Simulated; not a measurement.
# Pr2Bi2, PBE: a self-consistent calculation at fixed positions

Program: an electronic-structure code (development build), plane waves with its own PAW datasets. The cell is a known structure type with other elements put in, at an estimated volume. It was generated, and needn't be a real material.

## Input

Lengths are in Å, energies in eV and positions fractional. Keys for the starting density, mixing and convergence are left out.

```yaml
crystal:
  lattice:
    - [4.523649, 0.0, 0.0]
    - [-2.261825, 3.917597, 0.0]
    - [0.0, 0.0, 6.257309]
  atoms:
    - { symbol: Pr, position: [0.0, 0.0, 0.0] }
    - { symbol: Pr, position: [0.0, 0.0, 0.5] }
    - { symbol: Bi, position: [0.33333, 0.66667, 0.25] }
    - { symbol: Bi, position: [0.66666, 0.33333, 0.75] }
kpoints:
  mp_grid: { grid: [5, 5, 3], shift: [0.0, 0.0, 0.5] }
magnetization:
  spin_polarized: false
scf:
  occupations: { method: cold, width: 0.1146 }
  lower_state_search: "off"
hamiltonian:
  pseudopotentials: { kind: paw }
  xc: pbe
basis:
  ecutwfc: 420
```

## Result

- Free energy: -38662.1358 eV per cell, -9665.5339 eV per atom (its zero depends on the PAW datasets)
- Energy extrapolated to zero smearing: -38662.1060 eV per cell
- Valence electrons: 56
- k-points at the start of the run: 10
- Spin: not polarised

Electrons near each atom are the smooth valence density's integral over a sphere (radii in Å: Pr 1.40, Bi 1.40). The spheres may overlap, only waves up to 11 Å⁻¹ are summed, and the values aren't ionic charges.

| Atom | Electrons |
|---|---|
| Pr 1 | 10.68 |
| Pr 2 | 10.68 |
| Bi 3 | 13.16 |
| Bi 4 | 13.16 |

Long-wave Fourier components of the smooth valence density, as its integral over the cell times exp(-iG·r), in electrons:

| h k l | d, Å | Re | Im |
|---|---|---|---|
| 0 1 0 | 3.918 | 5.28 | 0.00 |
| 1 0 0 | 3.918 | 5.28 | 0.00 |
| 1 -1 0 | 3.918 | 5.28 | 0.00 |
| 0 1 1 | 3.321 | 15.2 | 0.00 |
| 0 1 -1 | 3.321 | -15.2 | 0.00 |
| 1 0 1 | 3.321 | -15.2 | 0.00 |
| 1 0 -1 | 3.321 | 15.2 | 0.00 |
| 1 -1 1 | 3.321 | 15.2 | 0.00 |
| 1 -1 -1 | 3.321 | -15.2 | 0.00 |
| 0 0 2 | 3.129 | -4.93 | 0.00 |
| 0 1 2 | 2.445 | 13.8 | 0.00 |
| 0 1 -2 | 2.445 | 13.8 | 0.00 |
| 1 0 2 | 2.445 | 13.8 | 0.00 |
| 1 0 -2 | 2.445 | 13.8 | 0.00 |

This state isn't known to be the ground state.
